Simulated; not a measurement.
# CoS4Mo2, a composed functional: a self-consistent calculation at fixed positions

Program: an electronic-structure code (development build), plane waves with its own PAW datasets. The cell is a slab in vacuum. It was generated, and needn't be a real material.

## Input

Lengths are in Å, energies in eV and positions fractional. Keys for the starting density, mixing and convergence are left out.

```yaml
crystal:
  lattice:
    - [6.639268, 0.0, 0.0]
    - [-2.565786, 5.160167, 0.0]
    - [0.0, 0.0, 19.10975077]
  atoms:
    - { symbol: Co, position: [0.932279, 0.973402, 0.50822794] }
    - { symbol: S, position: [0.600482, 0.967275, 0.5552009] }
    - { symbol: S, position: [0.251129, 0.967466, 0.4447991] }
    - { symbol: S, position: [0.117316, 0.387278, 0.52135937] }
    - { symbol: S, position: [0.740168, 0.525608, 0.4924566] }
    - { symbol: Mo, position: [0.40196, 0.262657, 0.54932935] }
    - { symbol: Mo, position: [0.468647, 0.72033, 0.47041058] }
kpoints:
  mp_grid: { grid: [3, 4, 1], shift: [0.5, 0.0, 0.0] }
magnetization:
  spin_polarized: false
scf:
  occupations: { method: fermi_dirac, width: 0.0295 }
  lower_state_search: "off"
hamiltonian:
  pseudopotentials: { kind: paw }
  xc: { exchange: { b88: 0.37, slater: 0.63 }, correlation: pbe }
efield:
  axis: 3
  dipole_correction: true
basis:
  ecutwfc: 420
```

## Result

- Free energy: -18278.5992 eV per cell, -2611.2285 eV per atom (its zero depends on the PAW datasets)
- Energy extrapolated to zero smearing: -18278.5856 eV per cell
- Valence electrons: 69
- k-points at the start of the run: 7
- Spin: not polarised

Electrons near each atom are the smooth valence density's integral over a sphere (radii in Å: Co 1.39, S 1.32, Mo 1.40). The spheres may overlap, only waves up to 11 Å⁻¹ are summed, and the values aren't ionic charges.

| Atom | Electrons |
|---|---|
| Co 1 | 16.74 |
| S 2 | 5.58 |
| S 3 | 5.22 |
| S 4 | 5.43 |
| S 5 | 5.32 |
| Mo 6 | 12.58 |
| Mo 7 | 12.82 |

Long-wave Fourier components of the smooth valence density, as the integral over the cell of the density times exp(-iG·r), in electrons:

| h k l | d, Å | Re | Im |
|---|---|---|---|
| 0 0 1 | 19.110 | -66.2 | 3.01 |
| 0 0 2 | 9.555 | 58.5 | -5.45 |
| 0 0 3 | 6.370 | -47.7 | 6.96 |
| 1 0 0 | 5.945 | -7.33 | -2.97 |
| 1 0 1 | 5.677 | 5.69 | 1.57 |
| 1 0 -1 | 5.677 | 7.01 | 3.27 |
| 1 -1 0 | 5.211 | 18.1 | 5.42 |
| 0 1 0 | 5.160 | 12.9 | 1.97 |
| 1 0 2 | 5.048 | -2.58 | 0.35 |
| 1 0 -2 | 5.048 | -4.73 | -2.15 |
| 1 -1 1 | 5.028 | -17.1 | -3.57 |
| 1 -1 -1 | 5.028 | -18.7 | -7.66 |
| 0 1 1 | 4.982 | -6.96 | -1.63 |
| 0 1 -1 | 4.982 | -17.8 | -2.79 |

This state isn't known to be the ground state. Spin polarisation was switched off, and a magnetic state may lie much lower.
